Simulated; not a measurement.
# Ag2MnGeTe4, a composed functional: a self-consistent calculation at fixed positions

Program: an electronic-structure code (development build), plane waves with its own PAW datasets. The cell is a known structure type with other elements put in, at an estimated volume. It was generated, and needn't be a real material.

## Input

Lengths are in Å, energies in eV and positions fractional. Keys for the starting density, mixing and convergence are left out.

```yaml
crystal:
  lattice:
    - [-4.118474, 4.118474, 3.414328]
    - [4.118474, -4.118474, 3.414328]
    - [4.118474, 4.118474, -3.414328]
  atoms:
    - { symbol: Ag, position: [0.5, 0.0, 0.5] }
    - { symbol: Ag, position: [0.0, 0.5, 0.5] }
    - { symbol: Mn, position: [0.5, 0.5, 0.0] }
    - { symbol: Ge, position: [0.0, 0.0, 0.0] }
    - { symbol: Te, position: [0.40448, 0.40448, 0.34576] }
    - { symbol: Te, position: [0.59552, 0.94128, 0.0] }
    - { symbol: Te, position: [0.05872, 0.05872, 0.65424] }
    - { symbol: Te, position: [0.94128, 0.59552, 0.0] }
kpoints:
  mp_grid: { grid: [4, 4, 3], shift: [0.0, 0.0, 0.0] }
magnetization:
  spin_polarized: false
scf:
  occupations: { method: fermi_dirac }
  lower_state_search: "off"
hamiltonian:
  pseudopotentials: { kind: paw }
  xc:
    exchange: { pbe: { weight: 1.0, kappa: 1.14, mu: 0.1877 } }
    correlation: lyp
basis:
  ecutwfc: 420
```

## Result

- Free energy: -51106.9010 eV per cell, -6388.3626 eV per atom (its zero depends on the PAW datasets)
- Energy extrapolated to zero smearing: -51106.7329 eV per cell
- Valence electrons: 131
- k-points at the start of the run: 17
- Spin: not polarised

Electrons near each atom are the smooth valence density's integral over a sphere (radii in Å: Ag 1.40, Mn 1.40, Ge 1.40, Te 1.40). The spheres may overlap, only waves up to 11 Å⁻¹ are summed, and the values aren't ionic charges.

| Atom | Electrons |
|---|---|
| Ag 1 | 17.77 |
| Ag 2 | 17.77 |
| Mn 3 | 14.15 |
| Ge 4 | 13.09 |
| Te 5 | 14.12 |
| Te 6 | 14.12 |
| Te 7 | 14.12 |
| Te 8 | 14.12 |

Long-wave Fourier components of the smooth valence density, as its integral over the cell times exp(-iG·r), in electrons:

| h k l | d, Å | Re | Im |
|---|---|---|---|
| 0 0 1 | 5.824 | 3.86 | 0.00 |
| 1 -1 0 | 5.824 | 3.85 | 0.00 |
| 0 1 0 | 5.257 | 1.76 | 0.00 |
| 0 1 -1 | 5.257 | 1.76 | 0.00 |
| 1 0 0 | 5.257 | 1.76 | 0.00 |
| 1 0 -1 | 5.257 | 1.76 | 0.00 |
| 1 -1 1 | 4.119 | 26.9 | 0.00 |
| 1 -1 -1 | 4.119 | 26.9 | 0.00 |
| 1 1 -1 | 3.414 | 8.30 | 0.00 |
| 0 1 1 | 3.242 | -2.02 | 29.1 |
| 0 1 -2 | 3.242 | -2.02 | 29.1 |
| 1 0 1 | 3.242 | -2.02 | 29.1 |
| 1 0 -2 | 3.242 | -2.02 | 29.1 |
| 1 -2 0 | 3.242 | -2.02 | 29.1 |

This state isn't known to be the ground state.
